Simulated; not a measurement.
# CaF6Pd, PBE with spin-orbit coupling: a self-consistent calculation at fixed positions

Program: an electronic-structure code (development build), plane waves with its own PAW datasets. The cell is strained, with displaced atoms. It was generated, and needn't be a real material.

## Input

Lengths are in Å, energies in eV and positions fractional. Keys for the starting density, mixing and convergence are left out.

```yaml
crystal:
  lattice:
    - [2.564684, 4.431756, -0.009948]
    - [-2.531944, 4.412853, -0.007466]
    - [-2.545183, 1.455226, 4.781566]
  atoms:
    - { symbol: Ca, position: [0.495387, 0.98775, 0.491425] }
    - { symbol: F, position: [0.246246, 0.85722, 0.784798] }
    - { symbol: F, position: [0.884896, 0.44201, 0.802872] }
    - { symbol: F, position: [0.626968, 0.144626, 0.782137] }
    - { symbol: F, position: [0.723766, 0.191034, 0.152941] }
    - { symbol: F, position: [0.113371, 0.515372, 0.237498] }
    - { symbol: F, position: [0.33008, 0.917683, 0.168469] }
    - { symbol: Pd, position: [0.007407, 0.000281, 0.992611], spin: 1, spin_axis: [-0.45378, 0.25945, 0.85251] }
kpoints:
  mp_grid: { grid: [4, 5, 4], shift: [0.5, 0.5, 0.0] }
magnetization:
  noncollinear: true
  spin_orbit: true
scf:
  occupations: { method: fermi_dirac, width: 0.149 }
hamiltonian:
  pseudopotentials: { kind: paw_fr }
  xc: pbe
basis:
  ecutwfc: 420
```

## Result

- Free energy: -13641.0722 eV per cell, -1705.1340 eV per atom (its zero depends on the PAW datasets)
- Energy extrapolated to zero smearing: -13641.0719 eV per cell
- Valence electrons: 70
- k-points at the start of the run: 80
- Spin: spinor wavefunctions, with every site's spin moment under 0.01 μB

Electrons near each atom are the smooth valence density's integral over a sphere (radii in Å: Ca 1.40, F 0.96, Pd 1.40). The spheres may overlap, only waves up to 11 Å⁻¹ are summed, and the values aren't ionic charges.

| Atom | Electrons |
|---|---|
| Ca 1 | 8.68 |
| F 2 | 6.80 |
| F 3 | 6.85 |
| F 4 | 6.75 |
| F 5 | 6.78 |
| F 6 | 6.73 |
| F 7 | 6.93 |
| Pd 8 | 19.70 |

Long-wave Fourier components of the smooth valence density, as its integral over the cell times exp(-iG·r), in electrons:

| h k l | d, Å | Re | Im |
|---|---|---|---|
| 0 0 1 | 4.783 | 19.2 | 1.64 |
| 1 1 0 | 4.231 | 10.8 | -2.99 |
| 1 0 0 | 4.230 | 7.87 | -1.88 |
| 0 1 1 | 4.207 | 10.6 | -0.98 |
| 1 0 -1 | 3.774 | 24.4 | 0.98 |
| 1 1 1 | 3.758 | 26.8 | 1.54 |
| 0 1 0 | 3.754 | 22.8 | -3.80 |
| 1 1 -1 | 2.791 | 14.7 | -4.96 |
| 1 0 1 | 2.784 | 10.0 | 0.79 |
| 0 1 2 | 2.779 | 14.5 | -1.89 |
| 2 1 0 | 2.560 | 1.21 | -0.95 |
| 1 -1 -1 | 2.548 | -0.45 | -2.01 |
| 1 2 1 | 2.544 | 2.06 | 0.36 |
| 1 0 -2 | 2.412 | 3.50 | -1.63 |

This state isn't known to be the ground state.
